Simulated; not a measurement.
# Tb2Ge2Se8K2, a composed functional: a self-consistent calculation at fixed positions

Program: an electronic-structure code (development build), plane waves with its own PAW datasets. The cell is a known structure type with other elements put in, at an estimated volume. It was generated, and needn't be a real material.

## Input

Lengths are in Å, energies in eV and positions fractional. Keys for the starting density, mixing and convergence are left out.

```yaml
crystal:
  lattice:
    - [6.728871, 0.0, 0.0]
    - [0.0, 6.909804, 0.0]
    - [-2.769651, 0.0, 8.528155]
  atoms:
    - { symbol: Tb, position: [0.22959, 0.13737, 0.55137] }
    - { symbol: Tb, position: [0.77041, 0.63737, 0.44863] }
    - { symbol: Ge, position: [0.2207, 0.6024, 0.32269] }
    - { symbol: Ge, position: [0.7793, 0.1024, 0.67731] }
    - { symbol: Se, position: [0.0145, 0.872, 0.2949] }
    - { symbol: Se, position: [0.9855, 0.372, 0.7051] }
    - { symbol: Se, position: [0.0279, 0.8633, 0.7226] }
    - { symbol: Se, position: [0.9721, 0.3633, 0.2774] }
    - { symbol: Se, position: [0.5793, 0.101, 0.8377] }
    - { symbol: Se, position: [0.4207, 0.601, 0.1623] }
    - { symbol: Se, position: [0.5685, 0.0412, 0.4259] }
    - { symbol: Se, position: [0.4315, 0.5412, 0.5741] }
    - { symbol: K, position: [0.2665, 0.117, 0.0638] }
    - { symbol: K, position: [0.7335, 0.617, 0.9362] }
kpoints:
  mp_grid: { grid: [3, 3, 2], shift: [0.5, 0.5, 0.0] }
magnetization:
  spin_polarized: false
scf:
  occupations: { method: cold, width: 0.1957 }
  lower_state_search: "off"
hamiltonian:
  pseudopotentials: { kind: paw }
  xc: { exchange: b88, correlation: lyp }
basis:
  ecutwfc: 420
```

## Result

- Free energy: -75474.2177 eV per cell, -5391.0156 eV per atom (its zero depends on the PAW datasets)
- Energy extrapolated to zero smearing: -75474.2177 eV per cell
- Valence electrons: 212
- k-points at the start of the run: 8
- Spin: not polarised

Electrons near each atom are the smooth valence density's integral over a sphere (radii in Å: Tb 1.40, Ge 1.40, Se 1.40, K 1.40). The spheres may overlap, only waves up to 11 Å⁻¹ are summed, and the values aren't ionic charges.

| Atom | Electrons |
|---|---|
| Tb 1 | 16.77 |
| Tb 2 | 16.77 |
| Ge 3 | 13.44 |
| Ge 4 | 13.44 |
| Se 5 | 15.14 |
| Se 6 | 15.14 |
| Se 7 | 15.13 |
| Se 8 | 15.13 |
| Se 9 | 15.14 |
| Se 10 | 15.14 |
| Se 11 | 15.15 |
| Se 12 | 15.15 |
| K 13 | 7.81 |
| K 14 | 7.81 |

Long-wave Fourier components of the smooth valence density, as its integral over the cell times exp(-iG·r), in electrons:

| h k l | d, Å | Re | Im |
|---|---|---|---|
| 0 0 1 | 8.528 | -54.7 | 0.00 |
| 1 0 0 | 6.400 | 12.8 | 0.00 |
| 1 0 -1 | 6.103 | 11.3 | 0.00 |
| 0 1 1 | 5.369 | 26.3 | 26.2 |
| 0 1 -1 | 5.369 | -26.3 | -26.2 |
| 1 1 0 | 4.695 | -1.91 | 5.63 |
| 1 -1 0 | 4.695 | 1.91 | 5.63 |
| 1 1 -1 | 4.574 | 14.1 | 0.03 |
| 1 -1 -1 | 4.574 | -14.1 | 0.03 |
| 1 0 1 | 4.495 | -28.8 | 0.00 |
| 0 0 2 | 4.264 | -24.9 | 0.00 |
| 1 0 -2 | 4.197 | -21.5 | 0.00 |
| 1 1 1 | 3.768 | 0.42 | -4.13 |
| 1 -1 1 | 3.768 | -0.42 | -4.13 |

This state isn't known to be the ground state.
